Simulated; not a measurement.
# BWPd3, PBE: a self-consistent calculation at fixed positions

Program: an electronic-structure code (development build), plane waves with its own PAW datasets. The cell is a known structure type with other elements put in, then strained and with its atoms displaced. It was generated, and needn't be a real material.

## Input

Lengths are in Å, energies in eV and positions fractional. Keys for the starting density, mixing and convergence are left out.

```yaml
crystal:
  lattice:
    - [3.863428, 0.039266, -0.018385]
    - [0.039266, 3.828181, -0.00741]
    - [-0.018385, -0.00741, 3.920846]
  atoms:
    - { symbol: B, position: [0.526836, 0.515471, 0.497904], spin: 0.0 }
    - { symbol: W, position: [0.022794, 0.003722, 0.016406], spin: 1.0 }
    - { symbol: Pd, position: [0.990973, 0.498546, 0.513097], spin: 1.0 }
    - { symbol: Pd, position: [0.510394, 0.009836, 0.503705], spin: 1.0 }
    - { symbol: Pd, position: [0.501117, 0.498578, 0.998463], spin: 1.0 }
kpoints:
  mp_grid: { grid: [5, 5, 5], shift: [0.5, 0.5, 0.5] }
magnetization:
  spin_polarized: true
scf:
  occupations: { method: fermi_dirac }
hamiltonian:
  pseudopotentials: { kind: paw }
  xc: pbe
basis:
  ecutwfc: 420
```

## Result

- Free energy: -31453.9729 eV per cell, -6290.7946 eV per atom (its zero depends on the PAW datasets)
- Energy extrapolated to zero smearing: -31453.8626 eV per cell
- Valence electrons: 71
- k-points at the start of the run: 63
- Spin: collinear, with every site's spin moment under 0.01 μB

Electrons near each atom are the smooth valence density's integral over a sphere (radii in Å: B 1.15, W 1.40, Pd 1.40). The spheres may overlap, only waves up to 11 Å⁻¹ are summed, and the values aren't ionic charges.

| Atom | Electrons |
|---|---|
| B 1 | 4.46 |
| W 2 | 12.46 |
| Pd 3 | 18.23 |
| Pd 4 | 18.23 |
| Pd 5 | 18.16 |

Long-wave Fourier components of the smooth valence density, as its integral over the cell times exp(-iG·r), in electrons:

| h k l | d, Å | Re | Im |
|---|---|---|---|
| 0 0 1 | 3.921 | -6.27 | 0.59 |
| 1 0 0 | 3.863 | -6.32 | 0.77 |
| 0 1 0 | 3.828 | -6.26 | -1.12 |
| 1 0 -1 | 2.765 | -2.97 | -2.32 |
| 1 1 0 | 2.747 | -3.07 | -0.78 |
| 0 1 -1 | 2.744 | -3.12 | 1.79 |
| 1 0 1 | 2.739 | -3.31 | -2.53 |
| 0 1 1 | 2.734 | -3.10 | -1.01 |
| 1 -1 0 | 2.692 | -3.11 | -1.51 |
| 1 1 -1 | 2.260 | 30.1 | 0.27 |
| 1 1 1 | 2.240 | 29.7 | -2.38 |
| 1 -1 -1 | 2.223 | 29.5 | 1.08 |
| 1 -1 1 | 2.215 | 29.3 | -1.54 |
| 0 0 2 | 1.960 | 25.5 | -2.10 |

This state isn't known to be the ground state.
